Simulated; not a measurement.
# B2Yb2Rh6, PBE: a self-consistent calculation at fixed positions

Program: an electronic-structure code (development build), plane waves with its own PAW datasets. The cell is strained, with displaced atoms. It was generated, and needn't be a real material.

## Input

Lengths are in Å, energies in eV and positions fractional. Keys for the starting density, mixing and convergence are left out.

```yaml
crystal:
  lattice:
    - [4.000359, 0.118159, -4.192201]
    - [-0.029007, 4.132982, -0.147166]
    - [4.061607, -0.176173, 4.253449]
  atoms:
    - { symbol: B, position: [0.984831, 0.520419, 0.488567] }
    - { symbol: B, position: [0.492866, 0.48422, 0.000494] }
    - { symbol: Yb, position: [0.001831, 0.010306, 0.007226] }
    - { symbol: Yb, position: [0.508783, 0.015459, 0.504728] }
    - { symbol: Rh, position: [0.257965, 0.510018, 0.736009] }
    - { symbol: Rh, position: [0.766345, 0.480758, 0.246547] }
    - { symbol: Rh, position: [0.002018, 0.036645, 0.487672] }
    - { symbol: Rh, position: [0.490447, 0.01526, 0.000791] }
    - { symbol: Rh, position: [0.25864, 0.516007, 0.253774] }
    - { symbol: Rh, position: [0.75329, 0.498399, 0.751139] }
kpoints:
  mp_grid: { grid: [3, 4, 3], shift: [0.0, 0.0, 0.0] }
magnetization:
  spin_polarized: true
scf:
  occupations: { method: fermi_dirac }
hamiltonian:
  pseudopotentials: { kind: paw }
  xc: pbe
basis:
  ecutwfc: 420
```

## Result

- Free energy: -66324.2420 eV per cell, -6632.4242 eV per atom (its zero depends on the PAW datasets)
- Energy extrapolated to zero smearing: -66323.9607 eV per cell
- Valence electrons: 156
- k-points at the start of the run: 19
- Spin: collinear
- Total spin moment of the cell: about 1.2 μB

Electrons near each atom are the smooth valence density's integral over a sphere (radii in Å: B 1.15, Yb 1.40, Rh 1.40). The spheres may overlap, only waves up to 11 Å⁻¹ are summed, and the values aren't ionic charges. The spin moments are the program's own, from other spheres that don't overlap.

| Atom | Electrons | Spin moment, μB |
|---|---|---|
| B 1 | 3.75 | 0.00 |
| B 2 | 3.59 | 0.00 |
| Yb 3 | 22.23 | 0.50 |
| Yb 4 | 22.22 | 0.50 |
| Rh 5 | 16.55 | 0.03 |
| Rh 6 | 16.73 | 0.03 |
| Rh 7 | 16.58 | 0.04 |
| Rh 8 | 16.56 | 0.03 |
| Rh 9 | 16.51 | 0.03 |
| Rh 10 | 16.47 | 0.04 |

Long-wave Fourier components of the smooth valence density, as the integral over the cell of the density times exp(-iG·r), in electrons:

| h k l | d, Å | Re | Im |
|---|---|---|---|
| 0 0 1 | 5.867 | -1.20 | -1.79 |
| 1 0 0 | 5.785 | 0.33 | -0.08 |
| 1 0 -1 | 4.215 | 8.35 | 3.25 |
| 0 1 0 | 4.125 | 7.76 | -6.93 |
| 1 0 1 | 4.030 | 8.09 | -3.88 |
| 0 1 -1 | 3.472 | 2.40 | 2.84 |
| 1 1 0 | 3.422 | 3.05 | -1.01 |
| 1 -1 0 | 3.299 | -3.73 | 0.72 |
| 0 1 1 | 3.285 | 0.24 | 0.41 |
| 1 1 -1 | 3.057 | 14.5 | 0.59 |
| 0 0 2 | 2.934 | 13.9 | -2.37 |
| 1 -1 1 | 2.902 | 14.6 | -3.09 |
| 2 0 0 | 2.893 | 14.0 | 3.98 |
| 1 1 1 | 2.864 | 13.4 | -4.56 |

This state isn't known to be the ground state.
